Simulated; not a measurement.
# Ga8Te16Sr4, a composed functional: a self-consistent calculation at fixed positions

Program: an electronic-structure code (development build), plane waves with its own PAW datasets. The cell is a slab in vacuum. It was generated, and needn't be a real material.

## Input

Lengths are in Å, energies in eV and positions fractional. Keys for the starting density, mixing and convergence are left out.

```yaml
crystal:
  lattice:
    - [11.605287, 0.0, 0.0]
    - [0.241129, 6.417513, 0.0]
    - [0.0, 0.0, 27.41987028]
  atoms:
    - { symbol: Ga, position: [0.002886, 0.369036, 0.42756929] }
    - { symbol: Ga, position: [0.996288, 0.815484, 0.63640343] }
    - { symbol: Ga, position: [0.001569, 0.147687, 0.32200572] }
    - { symbol: Ga, position: [0.99255, 0.568434, 0.52929342] }
    - { symbol: Ga, position: [0.501086, 0.133483, 0.32486085] }
    - { symbol: Ga, position: [0.491874, 0.560805, 0.53394829] }
    - { symbol: Ga, position: [0.495348, 0.394395, 0.42707751] }
    - { symbol: Ga, position: [0.489075, 0.801913, 0.63463332] }
    - { symbol: Te, position: [0.321506, 0.475861, 0.47889721] }
    - { symbol: Te, position: [0.322132, 0.903009, 0.68850975] }
    - { symbol: Te, position: [0.164433, 0.273955, 0.37841659] }
    - { symbol: Te, position: [0.16164, 0.704095, 0.58276473] }
    - { symbol: Te, position: [0.674982, 0.480426, 0.4773093] }
    - { symbol: Te, position: [0.66915, 0.900491, 0.68868973] }
    - { symbol: Te, position: [0.825624, 0.268777, 0.37210346] }
    - { symbol: Te, position: [0.823286, 0.683445, 0.58647529] }
    - { symbol: Te, position: [0.000377, 0.77096, 0.30999417] }
    - { symbol: Te, position: [0.988779, 0.21059, 0.51749222] }
    - { symbol: Te, position: [0.996684, 0.747045, 0.44323362] }
    - { symbol: Te, position: [0.990897, 0.174745, 0.65432447] }
    - { symbol: Te, position: [0.503342, 0.543929, 0.34069109] }
    - { symbol: Te, position: [0.497096, 0.958259, 0.54636644] }
    - { symbol: Te, position: [0.500353, 0.98817, 0.41129763] }
    - { symbol: Te, position: [0.487143, 0.416482, 0.62030434] }
    - { symbol: Sr, position: [0.248932, 0.9654, 0.47709081] }
    - { symbol: Sr, position: [0.236012, 0.390947, 0.69000583] }
    - { symbol: Sr, position: [0.748375, 0.970901, 0.47891943] }
    - { symbol: Sr, position: [0.733468, 0.41531, 0.68734919] }
kpoints:
  mp_grid: { grid: [2, 3, 1], shift: [0.0, 0.5, 0.0] }
magnetization:
  spin_polarized: false
scf:
  occupations: { method: cold, width: 0.2006 }
  lower_state_search: "off"
hamiltonian:
  pseudopotentials: { kind: paw }
  xc: { exchange: r2scan, correlation: pbesol }
efield:
  axis: 3
  dipole_correction: true
basis:
  ecutwfc: 500
```

## Result

- Free energy: -156696.2240 eV per cell, -5596.2937 eV per atom (its zero depends on the PAW datasets)
- Energy extrapolated to zero smearing: -156696.2330 eV per cell
- Valence electrons: 400
- k-points at the start of the run: 4
- Spin: not polarised

Electrons near each atom are the smooth valence density's integral over a sphere (radii in Å: Ga 1.40, Te 1.40, Sr 1.40). The spheres may overlap, only waves up to 11 Å⁻¹ are summed, and the values aren't ionic charges.

| Atom | Electrons |
|---|---|
| Ga 1 | 12.33 |
| Ga 2 | 12.16 |
| Ga 3 | 12.03 |
| Ga 4 | 12.35 |
| Ga 5 | 11.76 |
| Ga 6 | 12.15 |
| Ga 7 | 12.19 |
| Ga 8 | 12.17 |
| Te 9 | 14.28 |
| Te 10 | 14.22 |
| Te 11 | 14.28 |
| Te 12 | 14.23 |
| Te 13 | 14.23 |
| Te 14 | 14.18 |
| Te 15 | 14.16 |
| Te 16 | 14.22 |
| Te 17 | 14.06 |
| Te 18 | 14.33 |
| Te 19 | 14.27 |
| Te 20 | 14.23 |
| Te 21 | 14.13 |
| Te 22 | 14.25 |
| Te 23 | 14.23 |
| Te 24 | 14.29 |
| Sr 25 | 7.96 |
| Sr 26 | 7.94 |
| Sr 27 | 7.98 |
| Sr 28 | 7.95 |

Long-wave Fourier components of the smooth valence density, as its integral over the cell times exp(-iG·r), in electrons:

| h k l | d, Å | Re | Im |
|---|---|---|---|
| 0 0 1 | 27.420 | -292 | 12.5 |
| 0 0 2 | 13.710 | 71.9 | -5.31 |
| 1 0 0 | 11.597 | 1.80 | 0.51 |
| 1 0 1 | 10.681 | -0.04 | -14.1 |
| 1 0 -1 | 10.681 | -2.22 | 13.8 |
| 0 0 3 | 9.140 | 64.6 | -14.0 |
| 1 0 2 | 8.854 | -0.51 | 6.55 |
| 1 0 -2 | 8.854 | 0.71 | -7.94 |
| 1 0 3 | 7.178 | -1.32 | 11.2 |
| 1 0 -3 | 7.178 | 0.76 | -8.66 |
| 0 0 4 | 6.855 | -44.3 | 23.0 |
| 0 1 0 | 6.418 | -17.2 | 6.06 |
| 0 1 1 | 6.249 | -16.4 | 4.08 |
| 0 1 -1 | 6.249 | 71.1 | -14.5 |

This state isn't known to be the ground state.
